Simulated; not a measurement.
# Cl4Co2, PBE: a self-consistent calculation at fixed positions

Program: an electronic-structure code (development build), plane waves with its own PAW datasets. The cell is a known structure type with other elements put in, at an estimated volume. It was generated, and needn't be a real material.

## Input

Lengths are in Å, energies in eV and positions fractional. Keys for the starting density, mixing and convergence are left out.

```yaml
crystal:
  lattice:
    - [0.0, 5.22717505, 0.0]
    - [5.22717505, 0.0, 0.0]
    - [2.61358703, 2.61358703, -5.00154818]
  atoms:
    - { symbol: Cl, position: [0.375, 0.375, 0.75] }
    - { symbol: Cl, position: [0.625, 0.125, 0.25] }
    - { symbol: Cl, position: [0.875, 0.875, 0.75] }
    - { symbol: Cl, position: [0.125, 0.625, 0.25] }
    - { symbol: Co, position: [0.0, 0.0, 0.0] }
    - { symbol: Co, position: [0.75, 0.25, 0.5] }
kpoints:
  mp_grid: { grid: [4, 4, 4], shift: [0.0, 0.0, 0.0] }
magnetization:
  spin_polarized: false
scf:
  occupations: { method: fermi_dirac }
  lower_state_search: "off"
hamiltonian:
  pseudopotentials: { kind: paw }
  xc: pbe
basis:
  ecutwfc: 420
```

## Result

- Free energy: -14572.1052 eV per cell, -2428.6842 eV per atom (its zero depends on the PAW datasets)
- Energy extrapolated to zero smearing: -14571.9365 eV per cell
- Valence electrons: 62
- k-points at the start of the run: 13
- Spin: not polarised

Electrons near each atom are the smooth valence density's integral over a sphere (radii in Å: Cl 1.28, Co 1.39). The spheres may overlap, only waves up to 11 Å⁻¹ are summed, and the values aren't ionic charges.

| Atom | Electrons |
|---|---|
| Cl 1 | 6.24 |
| Cl 2 | 6.24 |
| Cl 3 | 6.24 |
| Cl 4 | 6.24 |
| Co 5 | 16.64 |
| Co 6 | 16.64 |

Long-wave Fourier components of the smooth valence density, as the integral over the cell of the density times exp(-iG·r), in electrons:

| h k l | d, Å | Re | Im |
|---|---|---|---|
| 0 1 0 | 4.633 | 14.6 | -14.6 |
| 0 1 1 | 4.633 | 14.6 | 14.6 |
| 1 0 0 | 4.633 | 14.6 | 14.6 |
| 1 0 1 | 4.633 | 14.6 | -14.6 |
| 1 1 0 | 2.973 | 24.9 | 13.7 |
| 1 -1 1 | 2.973 | 24.9 | 13.7 |
| 1 -1 -1 | 2.973 | 24.9 | -13.7 |
| 1 1 2 | 2.973 | 24.9 | -13.7 |
| 0 1 2 | 2.811 | 12.0 | -12.0 |
| 0 1 -1 | 2.811 | 12.0 | 12.0 |
| 1 0 2 | 2.811 | 12.0 | 12.0 |
| 1 0 -1 | 2.811 | 12.0 | -12.0 |
| 0 2 1 | 2.614 | 12.2 | 0.00 |
| 2 0 1 | 2.614 | 12.2 | 0.00 |

This state isn't known to be the ground state. Spin polarisation was switched off, and a magnetic state may lie much lower.
